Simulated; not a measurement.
# Ca2IF, a composed functional: a self-consistent calculation at fixed positions

Program: an electronic-structure code (development build), plane waves with its own PAW datasets. The cell is a known structure type with other elements put in, at an estimated volume. It was generated, and needn't be a real material.

## Input

Lengths are in Å, energies in eV and positions fractional. Keys for the starting density, mixing and convergence are left out.

```yaml
crystal:
  lattice:
    - [4.22566, 0.0, 0.0]
    - [-2.11283, 3.659529, 0.0]
    - [-2.11283, 1.219843, 7.251928]
  atoms:
    - { symbol: Ca, position: [0.2297, 0.7703, 0.6891] }
    - { symbol: Ca, position: [0.7703, 0.2297, 0.3109] }
    - { symbol: I, position: [0.0, 0.0, 0.0] }
    - { symbol: F, position: [0.5, 0.5, 0.5] }
kpoints:
  mp_grid: { grid: [3, 3, 2], shift: [0, 0, 0] }
magnetization:
  spin_polarized: false
scf:
  occupations: { method: cold, width: 0.178 }
hamiltonian:
  pseudopotentials: { kind: paw }
  xc:
    exchange: pbe
    correlation: pbe
    exx: { coeff: 0.307, omega: 0.166 }
basis:
  ecutwfc: 420
```

## Result

The hybrid ran on the mesh above. Its free energy and density were then corrected to a 5×5×3 mesh, by adding the change that a PBE run showed between the two meshes.

- Free energy: -11965.7942 eV per cell, -2991.4486 eV per atom (its zero depends on the PAW datasets)
- Valence electrons: 44
- k-points at the start of the run: 8
- Spin: not polarised

Electrons near each atom are the smooth valence density's integral over a sphere (radii in Å: Ca 1.40, I 1.40, F 0.96). The spheres may overlap, only waves up to 11 Å⁻¹ are summed, and the values aren't ionic charges.

| Atom | Electrons |
|---|---|
| Ca 1 | 8.30 |
| Ca 2 | 8.30 |
| I 3 | 15.17 |
| F 4 | 6.68 |

Long-wave Fourier components of the smooth valence density, as its integral over the cell times exp(-iG·r), in electrons:

| h k l | d, Å | Re | Im |
|---|---|---|---|
| 0 0 1 | 7.252 | 1.95 | 0.00 |
| 0 0 2 | 3.626 | 8.55 | 0.00 |
| 0 1 0 | 3.609 | 7.38 | 0.00 |
| 1 0 0 | 3.609 | 7.38 | 0.00 |
| 1 -1 -1 | 3.609 | 7.39 | 0.00 |
| 0 1 1 | 3.469 | 5.33 | 0.00 |
| 1 0 -1 | 3.469 | 5.33 | 0.00 |
| 1 -1 0 | 3.469 | 5.35 | 0.00 |
| 0 1 -1 | 3.036 | 25.5 | 0.00 |
| 1 0 1 | 3.036 | 25.5 | 0.00 |
| 1 -1 -2 | 3.036 | 25.4 | 0.00 |
| 0 1 2 | 2.801 | 10.3 | 0.00 |
| 1 0 -2 | 2.801 | 10.3 | 0.00 |
| 1 -1 1 | 2.801 | 10.3 | 0.00 |

This state isn't known to be the ground state.
